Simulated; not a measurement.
# Ca2Ni2Ge2H2, r2SCAN +U: a self-consistent calculation at fixed positions

Program: an electronic-structure code (development build), plane waves with its own PAW datasets. The cell is strained, with displaced atoms. It was generated, and needn't be a real material.

## Input

Lengths are in Å, energies in eV and positions fractional. Keys for the starting density, mixing and convergence are left out.

```yaml
crystal:
  lattice:
    - [3.956185, 0.023996, -0.04328]
    - [0.023996, 4.104209, 0.05838]
    - [-0.08397, 0.113266, 7.515029]
  atoms:
    - { symbol: Ca, position: [0.277293, 0.193796, 0.169669], spin: 0.0 }
    - { symbol: Ca, position: [0.748781, 0.749143, 0.848432], spin: 0.0 }
    - { symbol: Ni, position: [0.742264, 0.234347, 0.503671], spin: 2.0 }
    - { symbol: Ni, position: [0.235196, 0.763113, 0.504102], spin: 2.0 }
    - { symbol: Ge, position: [0.247549, 0.228432, 0.678775], spin: 0.0 }
    - { symbol: Ge, position: [0.726711, 0.715093, 0.35507], spin: 0.0 }
    - { symbol: H, position: [0.789923, 0.195751, 0.019567], spin: 0.0 }
    - { symbol: H, position: [0.249322, 0.732781, 0.979835], spin: 0.0 }
kpoints:
  mp_grid: { grid: [5, 5, 3], shift: [0.0, 0.5, 0.0] }
magnetization:
  spin_polarized: true
scf:
  occupations: { method: gaussian, width: 0.1382 }
  lower_state_search: "off"
hamiltonian:
  pseudopotentials: { kind: paw }
  xc: r2scan
  hubbard:
    projectors: all-electron-ortho-atomic
    sites: [{ species: Ni, l: d, u_eff: 5.43 }]
basis:
  ecutwfc: 500
```

## Result

- Free energy: -23970.9887 eV per cell, -2996.3736 eV per atom (its zero depends on the PAW datasets)
- Energy extrapolated to zero smearing: -23970.9806 eV per cell
- Valence electrons: 86
- k-points at the start of the run: 38
- Spin: collinear
- Total spin moment of the cell: about 1.1 μB

Electrons near each atom are the smooth valence density's integral over a sphere (radii in Å: Ca 1.40, Ni 1.38, Ge 1.40, H 0.66). The spheres may overlap, only waves up to 11 Å⁻¹ are summed, and the values aren't ionic charges. The spin moments are the program's own, from other spheres that don't overlap.

| Atom | Electrons | Spin moment, μB |
|---|---|---|
| Ca 1 | 8.45 | 0.00 |
| Ca 2 | 8.49 | 0.00 |
| Ni 3 | 17.86 | 0.68 |
| Ni 4 | 17.88 | 0.67 |
| Ge 5 | 13.08 | -0.02 |
| Ge 6 | 13.28 | -0.02 |
| H 7 | 0.66 | 0.00 |
| H 8 | 0.66 | 0.00 |

Long-wave Fourier components of the smooth valence density, as its integral over the cell times exp(-iG·r), in electrons:

| h k l | d, Å | Re | Im |
|---|---|---|---|
| 0 0 1 | 7.511 | -36.6 | 1.76 |
| 0 1 0 | 4.103 | 4.48 | 0.36 |
| 1 0 0 | 3.955 | -1.77 | 0.01 |
| 0 0 2 | 3.756 | 16.4 | 1.28 |
| 0 1 1 | 3.646 | 6.35 | 0.17 |
| 0 1 -1 | 3.557 | -7.54 | -2.12 |
| 1 0 -1 | 3.532 | -7.46 | -3.53 |
| 1 0 1 | 3.468 | 7.23 | 1.00 |
| 1 1 0 | 2.865 | -0.63 | -3.58 |
| 1 -1 0 | 2.830 | 0.77 | -5.62 |
| 0 1 2 | 2.812 | -24.2 | -0.25 |
| 1 0 -2 | 2.754 | 26.4 | 5.30 |
| 0 1 -2 | 2.730 | 26.2 | 8.99 |
| 1 0 2 | 2.693 | -22.9 | 3.68 |

This state isn't known to be the ground state.
